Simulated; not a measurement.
# Te4Pr2I4, PBE: a self-consistent calculation at fixed positions

Program: an electronic-structure code (development build), plane waves with its own PAW datasets. The cell is a known structure type with other elements put in, at an estimated volume. It was generated, and needn't be a real material.

## Input

Lengths are in Å, energies in eV and positions fractional. Keys for the starting density, mixing and convergence are left out.

```yaml
crystal:
  lattice:
    - [7.625815, 0.0, 0.0]
    - [3.812907, -7.152819, 0.0]
    - [2.797133, 0.0, -7.1854]
  atoms:
    - { symbol: Te, position: [0.1343, 0.0, 0.6549] }
    - { symbol: Te, position: [0.8657, 0.0, 0.3451] }
    - { symbol: Pr, position: [0.1415, 0.717, 0.0] }
    - { symbol: Pr, position: [0.8585, 0.283, 0.0] }
    - { symbol: Te, position: [0.6537, 0.0, 0.125] }
    - { symbol: Te, position: [0.3463, 0.0, 0.875] }
    - { symbol: I, position: [0.4366, 0.5846, 0.2549] }
    - { symbol: I, position: [0.9788, 0.5846, 0.7451] }
    - { symbol: I, position: [0.5634, 0.4154, 0.7451] }
    - { symbol: I, position: [0.0212, 0.4154, 0.2549] }
kpoints:
  mp_grid: { grid: [3, 3, 3], shift: [0.0, 0.0, 0.0] }
magnetization:
  spin_polarized: false
scf:
  occupations: { method: fermi_dirac }
  lower_state_search: "off"
hamiltonian:
  pseudopotentials: { kind: paw }
  xc: pbe
basis:
  ecutwfc: 420
```

## Result

- Free energy: -71849.0434 eV per cell, -7184.9043 eV per atom (its zero depends on the PAW datasets)
- Energy extrapolated to zero smearing: -71848.6896 eV per cell
- Valence electrons: 158
- k-points at the start of the run: 10
- Spin: not polarised

Electrons near each atom are the smooth valence density's integral over a sphere (radii in Å: Te 1.40, Pr 1.40, I 1.40). The spheres may overlap, only waves up to 11 Å⁻¹ are summed, and the values aren't ionic charges.

| Atom | Electrons |
|---|---|
| Te 1 | 14.07 |
| Te 2 | 14.07 |
| Pr 3 | 10.36 |
| Pr 4 | 10.36 |
| Te 5 | 14.07 |
| Te 6 | 14.07 |
| I 7 | 15.10 |
| I 8 | 15.10 |
| I 9 | 15.10 |
| I 10 | 15.10 |

Long-wave Fourier components of the smooth valence density, as its integral over the cell times exp(-iG·r), in electrons:

| h k l | d, Å | Re | Im |
|---|---|---|---|
| 0 0 1 | 7.185 | 23.9 | 0.00 |
| 0 1 0 | 7.153 | -0.08 | 0.00 |
| 1 0 0 | 6.364 | 17.8 | 0.00 |
| 1 1 0 | 6.364 | 17.8 | 0.00 |
| 1 0 1 | 5.788 | 8.88 | 0.00 |
| 1 1 1 | 5.788 | 8.88 | 0.00 |
| 0 1 1 | 5.069 | 1.53 | 0.00 |
| 0 1 -1 | 5.069 | 1.53 | 0.00 |
| 1 0 -1 | 4.143 | -23.1 | 0.00 |
| 1 1 -1 | 4.143 | -23.1 | 0.00 |
| 1 2 0 | 3.960 | -15.8 | 0.00 |
| 1 -1 0 | 3.960 | -15.8 | 0.00 |
| 1 2 1 | 3.809 | 30.9 | 0.00 |
| 1 -1 1 | 3.809 | 30.9 | 0.00 |

This state isn't known to be the ground state.
